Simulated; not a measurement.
# K2Br2, r2SCAN: a self-consistent calculation at fixed positions

Program: an electronic-structure code (development build), plane waves with its own PAW datasets. The cell is strained, with displaced atoms. It was generated, and needn't be a real material.

## Input

Lengths are in Å, energies in eV and positions fractional. Keys for the starting density, mixing and convergence are left out.

```yaml
crystal:
  lattice:
    - [-3.434943, -0.023199, 3.352423]
    - [3.427327, 0.06224, 3.344806]
    - [0.08544, 6.607216, 0.039041]
  atoms:
    - { symbol: K, position: [0.993413, 0.013176, 0.000381] }
    - { symbol: K, position: [0.501462, 0.491174, 0.51811] }
    - { symbol: Br, position: [0.990622, 0.02485, 0.49576] }
    - { symbol: Br, position: [0.529284, 0.470749, 0.998336] }
kpoints:
  mp_grid: { grid: [4, 4, 3], shift: [0.5, 0.5, 0.5] }
magnetization:
  spin_polarized: false
scf:
  occupations: { method: gaussian, width: 0.0151 }
  lower_state_search: "off"
hamiltonian:
  pseudopotentials: { kind: paw }
  xc: r2scan
basis:
  ecutwfc: 500
```

## Result

- Free energy: -8678.5392 eV per cell, -2169.6348 eV per atom (its zero depends on the PAW datasets)
- Energy extrapolated to zero smearing: -8678.5392 eV per cell
- Valence electrons: 32
- k-points at the start of the run: 24
- Spin: not polarised

Electrons near each atom are the smooth valence density's integral over a sphere (radii in Å: K 1.40, Br 1.40). The spheres may overlap, only waves up to 11 Å⁻¹ are summed, and the values aren't ionic charges.

| Atom | Electrons |
|---|---|
| K 1 | 7.82 |
| K 2 | 7.81 |
| Br 3 | 6.12 |
| Br 4 | 6.12 |

Long-wave Fourier components of the smooth valence density, as its integral over the cell times exp(-iG·r), in electrons:

| h k l | d, Å | Re | Im |
|---|---|---|---|
| 0 0 1 | 6.605 | 0.05 | 0.75 |
| 1 0 0 | 4.798 | 0.07 | 1.60 |
| 0 1 0 | 4.786 | 0.01 | -2.70 |
| 0 1 1 | 3.925 | 3.74 | -1.16 |
| 1 0 -1 | 3.899 | 3.72 | 1.60 |
| 1 0 1 | 3.865 | 3.73 | -0.14 |
| 0 1 -1 | 3.829 | 3.75 | 0.57 |
| 1 -1 0 | 3.430 | 18.2 | -0.20 |
| 1 1 0 | 3.348 | 18.0 | -0.32 |
| 0 0 2 | 3.303 | 17.7 | -1.00 |
| 1 -1 -1 | 3.076 | -0.20 | -1.31 |
| 1 -1 1 | 3.013 | -0.06 | -0.20 |
| 1 1 1 | 3.001 | 0.02 | 0.37 |
| 1 1 -1 | 2.973 | 0.08 | -0.68 |

This state isn't known to be the ground state.
